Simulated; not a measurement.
# Fe8Ti4, PBE: a self-consistent calculation at fixed positions

Program: an electronic-structure code (development build), plane waves with its own PAW datasets. The cell is strained, with displaced atoms. It was generated, and needn't be a real material.

## Input

Lengths are in Å, energies in eV and positions fractional. Keys for the starting density, mixing and convergence are left out.

```yaml
crystal:
  lattice:
    - [4.855245, 0.012606, 0.007197]
    - [-2.416705, 4.15607, 0.013855]
    - [0.011755, 0.032917, 7.874056]
  atoms:
    - { symbol: Fe, position: [0.02555, 0.990286, 0.021089] }
    - { symbol: Fe, position: [0.97798, 0.984827, 0.5043] }
    - { symbol: Ti, position: [0.368542, 0.710798, 0.073009] }
    - { symbol: Ti, position: [0.695081, 0.321214, 0.581857] }
    - { symbol: Ti, position: [0.278116, 0.645698, 0.425601] }
    - { symbol: Ti, position: [0.648987, 0.348081, 0.95818] }
    - { symbol: Fe, position: [0.784517, 0.639406, 0.256726] }
    - { symbol: Fe, position: [0.192305, 0.829739, 0.766439] }
    - { symbol: Fe, position: [0.322422, 0.150395, 0.241971] }
    - { symbol: Fe, position: [0.19621, 0.357594, 0.757224] }
    - { symbol: Fe, position: [0.862229, 0.191779, 0.258948] }
    - { symbol: Fe, position: [0.66742, 0.858988, 0.728439] }
kpoints:
  mp_grid: { grid: [4, 4, 3], shift: [0.5, 0.5, 0.0] }
magnetization:
  spin_polarized: false
scf:
  occupations: { method: fermi_dirac }
  lower_state_search: "off"
hamiltonian:
  pseudopotentials: { kind: paw }
  xc: pbe
basis:
  ecutwfc: 420
```

## Result

- Free energy: -45844.1256 eV per cell, -3820.3438 eV per atom (its zero depends on the PAW datasets)
- Energy extrapolated to zero smearing: -45843.8102 eV per cell
- Valence electrons: 176
- k-points at the start of the run: 24
- Spin: not polarised

Electrons near each atom are the smooth valence density's integral over a sphere (radii in Å: Fe 1.40, Ti 1.40). The spheres may overlap, only waves up to 11 Å⁻¹ are summed, and the values aren't ionic charges.

| Atom | Electrons |
|---|---|
| Fe 1 | 16.19 |
| Fe 2 | 16.11 |
| Ti 3 | 10.98 |
| Ti 4 | 10.93 |
| Ti 5 | 10.94 |
| Ti 6 | 10.93 |
| Fe 7 | 16.19 |
| Fe 8 | 16.09 |
| Fe 9 | 16.32 |
| Fe 10 | 16.02 |
| Fe 11 | 16.18 |
| Fe 12 | 16.17 |

Long-wave Fourier components of the smooth valence density, as its integral over the cell times exp(-iG·r), in electrons:

| h k l | d, Å | Re | Im |
|---|---|---|---|
| 0 0 1 | 7.874 | 0.44 | -3.34 |
| 1 0 0 | 4.204 | 18.4 | -2.34 |
| 1 -1 0 | 4.184 | 17.2 | -0.11 |
| 0 1 0 | 4.162 | 20.2 | 1.09 |
| 0 0 2 | 3.937 | -29.0 | -5.55 |
| 1 0 1 | 3.719 | 5.35 | -11.0 |
| 1 0 -1 | 3.698 | -16.7 | -3.43 |
| 1 -1 -1 | 3.698 | 14.8 | -3.03 |
| 1 -1 1 | 3.693 | -10.2 | -12.9 |
| 0 1 1 | 3.692 | -10.3 | 1.11 |
| 0 1 -1 | 3.667 | 11.9 | -1.07 |
| 1 0 2 | 2.883 | 13.1 | 6.34 |
| 0 1 2 | 2.872 | 4.02 | -4.80 |
| 1 -1 -2 | 2.870 | 1.53 | -2.23 |

This state isn't known to be the ground state.
